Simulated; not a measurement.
# O2RbEu, HSE06: a self-consistent calculation at fixed positions

Program: an electronic-structure code (development build), plane waves with its own PAW datasets. The cell is a known structure type with other elements put in, at an estimated volume. It was generated, and needn't be a real material.

## Input

Lengths are in Å, energies in eV and positions fractional. Keys for the starting density, mixing and convergence are left out.

```yaml
crystal:
  lattice:
    - [1.829452, 3.168702, 0.0]
    - [-1.829452, 3.168702, 0.0]
    - [0.0, -2.112465, 6.632509]
  atoms:
    - { symbol: O, position: [0.22, 0.22, 0.66] }
    - { symbol: O, position: [0.78, 0.78, 0.34] }
    - { symbol: Rb, position: [0.0, 0.0, 0.0] }
    - { symbol: Eu, position: [0.5, 0.5, 0.5], spin: 7.0 }
kpoints:
  mp_grid: { grid: [6, 6, 3], shift: [0, 0, 0] }
magnetization:
  spin_polarized: true
scf:
  occupations: { method: fermi_dirac }
hamiltonian:
  pseudopotentials: { kind: paw }
  xc: hse06
basis:
  ecutwfc: 420
```

## Result

- Free energy: -13177.1042 eV per cell, -3294.2760 eV per atom (its zero depends on the PAW datasets)
- Energy extrapolated to zero smearing: -13177.1042 eV per cell
- Valence electrons: 38
- k-points at the start of the run: 34
- Spin: collinear
- Total spin moment of the cell: about 6.0 μB

Electrons near each atom are the smooth valence density's integral over a sphere (radii in Å: O 0.95, Rb 1.40, Eu 1.40). The spheres may overlap, only waves up to 11 Å⁻¹ are summed, and the values aren't ionic charges. The spin moments are the program's own, from other spheres that don't overlap.

| Atom | Electrons | Spin moment, μB |
|---|---|---|
| O 1 | 5.67 | -0.05 |
| O 2 | 5.67 | -0.05 |
| Rb 3 | 7.48 | 0.00 |
| Eu 4 | 14.70 | 5.93 |

Long-wave Fourier components of the smooth valence density, as its integral over the cell times exp(-iG·r), in electrons:

| h k l | d, Å | Re | Im |
|---|---|---|---|
| 0 0 1 | 6.633 | -13.6 | 0.00 |
| 0 0 2 | 3.316 | 10.8 | 0.00 |
| 0 1 0 | 3.129 | -3.68 | 0.00 |
| 1 0 0 | 3.129 | -3.68 | 0.00 |
| 1 1 -1 | 3.129 | -3.68 | 0.00 |
| 0 1 -1 | 3.019 | 5.16 | 0.00 |
| 1 0 -1 | 3.019 | 5.16 | 0.00 |
| 1 1 0 | 3.019 | 5.16 | 0.00 |
| 0 1 1 | 2.672 | 18.4 | 0.00 |
| 1 1 -2 | 2.672 | 18.4 | 0.00 |
| 1 0 1 | 2.672 | 18.4 | 0.00 |
| 0 1 -2 | 2.479 | 1.50 | 0.00 |
| 1 0 -2 | 2.479 | 1.50 | 0.00 |
| 1 1 1 | 2.479 | 1.50 | 0.00 |

This state isn't known to be the ground state.
